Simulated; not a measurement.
# CoCr2Cl4, a composed functional: a self-consistent calculation at fixed positions

Program: an electronic-structure code (development build), plane waves with its own PAW datasets. The cell is a known structure type with other elements put in, at an estimated volume. It was generated, and needn't be a real material.

## Input

Lengths are in Å, energies in eV and positions fractional. Keys for the starting density, mixing and convergence are left out.

```yaml
crystal:
  lattice:
    - [0.0, 3.65045657, 0.0]
    - [6.34026572, 0.0, 0.0]
    - [-3.06118537, 1.82522829, -5.94433037]
  atoms:
    - { symbol: Co, position: [0.5, 0.5, 0.0] }
    - { symbol: Cr, position: [0.242, 0.7673, 0.516] }
    - { symbol: Cr, position: [0.758, 0.2327, 0.484] }
    - { symbol: Cl, position: [0.87, 0.478, 0.26] }
    - { symbol: Cl, position: [0.13, 0.522, 0.74] }
    - { symbol: Cl, position: [0.381, 0.942, 0.238] }
    - { symbol: Cl, position: [0.619, 0.058, 0.762] }
kpoints:
  mp_grid: { grid: [4, 2, 2], shift: [0, 0, 0] }
magnetization:
  spin_polarized: false
scf:
  occupations: { method: gaussian, width: 0.2324 }
hamiltonian:
  pseudopotentials: { kind: paw }
  xc: { exchange: pbe, correlation: pbe, exx: { coeff: 0.103 } }
basis:
  ecutwfc: 420
```

## Result

The hybrid ran on the mesh above. Its free energy and density were then corrected to a 5×3×3 mesh, by adding the change that a PBE run showed between the two meshes.

- Free energy: -16196.4351 eV per cell, -2313.7764 eV per atom (its zero depends on the PAW datasets)
- Valence electrons: 73
- k-points at the start of the run: 12
- Spin: not polarised

Electrons near each atom are the smooth valence density's integral over a sphere (radii in Å: Co 1.39, Cr 1.40, Cl 1.28). The spheres may overlap, only waves up to 11 Å⁻¹ are summed, and the values aren't ionic charges.

| Atom | Electrons |
|---|---|
| Co 1 | 16.23 |
| Cr 2 | 12.93 |
| Cr 3 | 12.93 |
| Cl 4 | 6.25 |
| Cl 5 | 6.25 |
| Cl 6 | 6.24 |
| Cl 7 | 6.24 |

Long-wave Fourier components of the smooth valence density, as its integral over the cell times exp(-iG·r), in electrons:

| h k l | d, Å | Re | Im |
|---|---|---|---|
| 0 0 1 | 5.944 | -8.90 | 0.00 |
| 0 1 0 | 5.637 | -13.4 | 0.00 |
| 0 1 -1 | 5.552 | -16.5 | 0.00 |
| 1 0 0 | 3.490 | -12.9 | 0.00 |
| 1 0 1 | 3.490 | -12.9 | 0.00 |
| 0 1 1 | 3.388 | -14.6 | 0.00 |
| 0 1 -2 | 3.333 | -15.1 | 0.00 |
| 0 2 -1 | 3.170 | 25.1 | 0.00 |
| 1 1 0 | 3.163 | 24.6 | 0.00 |
| 1 -1 1 | 3.163 | 24.6 | 0.00 |
| 0 0 2 | 2.972 | 17.3 | 0.00 |
| 0 2 0 | 2.818 | 5.46 | 0.00 |
| 1 1 1 | 2.803 | -16.1 | 0.00 |
| 1 -1 0 | 2.803 | -16.1 | 0.00 |

This state isn't known to be the ground state.
